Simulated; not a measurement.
# I6Rb2Te, a composed functional: a self-consistent calculation at fixed positions

Program: an electronic-structure code (development build), plane waves with its own PAW datasets. The cell is a known structure type with other elements put in, at an estimated volume. It was generated, and needn't be a real material.

## Input

Lengths are in Å, energies in eV and positions fractional. Keys for the starting density, mixing and convergence are left out.

```yaml
crystal:
  lattice:
    - [0.0, 5.867846, 5.867846]
    - [5.867846, 0.0, 5.867846]
    - [5.867846, 5.867846, 0.0]
  atoms:
    - { symbol: I, position: [0.75, 0.25, 0.25] }
    - { symbol: I, position: [0.25, 0.75, 0.25] }
    - { symbol: I, position: [0.25, 0.75, 0.75] }
    - { symbol: I, position: [0.75, 0.25, 0.75] }
    - { symbol: I, position: [0.25, 0.25, 0.75] }
    - { symbol: I, position: [0.75, 0.75, 0.25] }
    - { symbol: Rb, position: [0.25, 0.25, 0.25] }
    - { symbol: Rb, position: [0.75, 0.75, 0.75] }
    - { symbol: Te, position: [0.0, 0.0, 0.0] }
kpoints:
  mp_grid: { grid: [2, 2, 2], shift: [0, 0, 0] }
magnetization:
  spin_polarized: false
scf:
  occupations: { method: fermi_dirac }
hamiltonian:
  pseudopotentials: { kind: paw }
  xc:
    exchange: pbe
    correlation: pbe
    exx: { coeff: 0.424, omega: 0.251 }
basis:
  ecutwfc: 420
```

## Result

The hybrid ran on the mesh above. Its free energy and density were then corrected to a 3×3×3 mesh, by adding the change that a PBE run showed between the two meshes.

- Free energy: -58662.5999 eV per cell, -6518.0667 eV per atom (its zero depends on the PAW datasets)
- Valence electrons: 136
- k-points at the start of the run: 3
- Spin: not polarised

Electrons near each atom are the smooth valence density's integral over a sphere (radii in Å: I 1.40, Rb 1.40, Te 1.40). The spheres may overlap, only waves up to 11 Å⁻¹ are summed, and the values aren't ionic charges.

| Atom | Electrons |
|---|---|
| I 1 | 15.08 |
| I 2 | 15.08 |
| I 3 | 15.08 |
| I 4 | 15.08 |
| I 5 | 15.08 |
| I 6 | 15.08 |
| Rb 7 | 7.43 |
| Rb 8 | 7.43 |
| Te 9 | 13.74 |

Long-wave Fourier components of the smooth valence density, as its integral over the cell times exp(-iG·r), in electrons:

| h k l | d, Å | Re | Im |
|---|---|---|---|
| 1 1 1 | 6.776 | 13.9 | 0.00 |
| 0 0 1 | 6.776 | 13.9 | 0.00 |
| 0 1 0 | 6.776 | 13.9 | 0.00 |
| 1 0 0 | 6.776 | 13.9 | 0.00 |
| 0 1 1 | 5.868 | 28.6 | 0.00 |
| 1 0 1 | 5.868 | 28.6 | 0.00 |
| 1 1 0 | 5.868 | 28.6 | 0.00 |
| 1 1 2 | 4.149 | -2.70 | 0.00 |
| 1 -1 0 | 4.149 | -2.70 | 0.00 |
| 0 1 -1 | 4.149 | -2.70 | 0.00 |
| 1 0 -1 | 4.149 | -2.70 | 0.00 |
| 1 2 1 | 4.149 | -2.70 | 0.00 |
| 2 1 1 | 4.149 | -2.70 | 0.00 |
| 1 -1 1 | 3.538 | 10.4 | 0.00 |

This state isn't known to be the ground state.
